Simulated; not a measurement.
# Pd4Sb4Te4, PBE: a self-consistent calculation at fixed positions

Program: an electronic-structure code (development build), plane waves with its own PAW datasets. The cell is strained, with displaced atoms. It was generated, and needn't be a real material.

## Input

Lengths are in Å, energies in eV and positions fractional. Keys for the starting density, mixing and convergence are left out.

```yaml
crystal:
  lattice:
    - [6.828707, -0.217544, 0.102414]
    - [-0.217544, 6.624808, 0.064353]
    - [0.102414, 0.064353, 6.644223]
  atoms:
    - { symbol: Pd, position: [0.994888, 0.998595, 0.974297] }
    - { symbol: Pd, position: [0.510936, 0.984121, 0.495314] }
    - { symbol: Pd, position: [0.499848, 0.501596, 0.995404] }
    - { symbol: Pd, position: [0.002676, 0.510888, 0.49562] }
    - { symbol: Sb, position: [0.645984, 0.633313, 0.621253] }
    - { symbol: Sb, position: [0.869393, 0.373086, 0.149332] }
    - { symbol: Sb, position: [0.123685, 0.875877, 0.390152] }
    - { symbol: Sb, position: [0.36329, 0.126313, 0.888822] }
    - { symbol: Te, position: [0.368617, 0.353715, 0.375352] }
    - { symbol: Te, position: [0.141413, 0.606712, 0.872375] }
    - { symbol: Te, position: [0.872103, 0.138897, 0.628164] }
    - { symbol: Te, position: [0.621362, 0.877207, 0.118063] }
kpoints:
  mp_grid: { grid: [3, 3, 3], shift: [0.5, 0.0, 0.5] }
magnetization:
  spin_polarized: false
scf:
  occupations: { method: fermi_dirac }
  lower_state_search: "off"
hamiltonian:
  pseudopotentials: { kind: paw }
  xc: pbe
basis:
  ecutwfc: 420
```

## Result

- Free energy: -81752.8981 eV per cell, -6812.7415 eV per atom (its zero depends on the PAW datasets)
- Energy extrapolated to zero smearing: -81752.8176 eV per cell
- Valence electrons: 196
- k-points at the start of the run: 14
- Spin: not polarised

Electrons near each atom are the smooth valence density's integral over a sphere (radii in Å: Pd 1.40, Sb 1.40, Te 1.40). The spheres may overlap, only waves up to 11 Å⁻¹ are summed, and the values aren't ionic charges.

| Atom | Electrons |
|---|---|
| Pd 1 | 17.28 |
| Pd 2 | 17.30 |
| Pd 3 | 17.32 |
| Pd 4 | 17.43 |
| Sb 5 | 12.99 |
| Sb 6 | 12.97 |
| Sb 7 | 12.99 |
| Sb 8 | 13.00 |
| Te 9 | 14.03 |
| Te 10 | 14.06 |
| Te 11 | 14.10 |
| Te 12 | 14.09 |

Long-wave Fourier components of the smooth valence density, as its integral over the cell times exp(-iG·r), in electrons:

| h k l | d, Å | Re | Im |
|---|---|---|---|
| 1 0 0 | 6.815 | 0.69 | 0.82 |
| 0 0 1 | 6.641 | -1.55 | 1.55 |
| 0 1 0 | 6.614 | 0.12 | -0.11 |
| 1 -1 0 | 4.909 | -0.22 | 4.22 |
| 1 0 1 | 4.833 | -3.07 | 1.93 |
| 0 1 1 | 4.736 | -1.75 | 0.46 |
| 1 0 -1 | 4.683 | -4.54 | -6.94 |
| 0 1 -1 | 4.638 | 2.04 | -1.85 |
| 1 1 0 | 4.599 | -3.77 | 1.20 |
| 1 -1 1 | 3.961 | 23.7 | 5.63 |
| 1 -1 -1 | 3.934 | 28.8 | -0.78 |
| 1 1 1 | 3.846 | 24.5 | 5.99 |
| 1 1 -1 | 3.719 | 25.6 | -4.24 |
| 2 0 0 | 3.408 | 43.6 | -0.95 |

This state isn't known to be the ground state.
